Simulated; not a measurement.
# PrFeSi2, a composed functional: a self-consistent calculation at fixed positions

Program: an electronic-structure code (development build), plane waves with its own PAW datasets. The cell is a crystal's, with a point defect. It was generated, and needn't be a real material.

## Input

Lengths are in Å, energies in eV and positions fractional. Keys for the starting density, mixing and convergence are left out.

```yaml
crystal:
  lattice:
    - [-0.040888, 3.954399, 0.02226]
    - [3.968627, -0.040888, -0.005522]
    - [1.971114, 1.927551, -5.251202]
  atoms:
    - { symbol: Pr, position: [0.987971, 0.98477, 0.015618] }
    - { symbol: Fe, position: [0.75349, 0.242199, 0.502404] }
    - { symbol: Si, position: [0.401068, 0.410916, 0.221228] }
    - { symbol: Si, position: [0.598323, 0.615757, 0.773434] }
kpoints:
  mp_grid: { grid: [5, 5, 4], shift: [0.5, 0.5, 0.0] }
magnetization:
  spin_polarized: false
scf:
  occupations: { method: fermi_dirac }
  lower_state_search: "off"
hamiltonian:
  pseudopotentials: { kind: paw }
  xc: { exchange: { rpbe: 0.43, slater: 0.57 }, correlation: lyp }
basis:
  ecutwfc: 420
```

## Result

- Free energy: -12451.4019 eV per cell, -3112.8505 eV per atom (its zero depends on the PAW datasets)
- Energy extrapolated to zero smearing: -12451.1619 eV per cell
- Valence electrons: 37
- k-points at the start of the run: 51
- Spin: not polarised

Electrons near each atom are the smooth valence density's integral over a sphere (radii in Å: Pr 1.40, Fe 1.40, Si 1.40). The spheres may overlap, only waves up to 11 Å⁻¹ are summed, and the values aren't ionic charges.

| Atom | Electrons |
|---|---|
| Pr 1 | 10.46 |
| Fe 2 | 15.60 |
| Si 3 | 3.45 |
| Si 4 | 3.40 |

Long-wave Fourier components of the smooth valence density, as the integral over the cell of the density times exp(-iG·r), in electrons:

| h k l | d, Å | Re | Im |
|---|---|---|---|
| 0 0 1 | 5.259 | -3.84 | -0.72 |
| 0 1 1 | 3.716 | 4.25 | 12.9 |
| 1 0 0 | 3.715 | 4.59 | 13.2 |
| 0 1 0 | 3.709 | 4.99 | -11.7 |
| 1 0 1 | 3.687 | 4.24 | -12.9 |
| 1 -1 0 | 2.830 | -4.25 | 0.83 |
| 1 1 1 | 2.772 | -4.49 | 0.10 |
| 1 0 -1 | 2.638 | 4.95 | -9.67 |
| 0 1 2 | 2.631 | 5.44 | -10.9 |
| 0 0 2 | 2.630 | 13.7 | -1.27 |
| 0 1 -1 | 2.624 | 4.29 | 11.2 |
| 1 0 2 | 2.609 | 5.68 | 9.83 |
| 1 -1 -1 | 2.502 | 14.5 | -0.20 |
| 1 -1 1 | 2.482 | 14.2 | -1.30 |

This state isn't known to be the ground state. Spin polarisation was switched off, and a magnetic state may lie much lower.
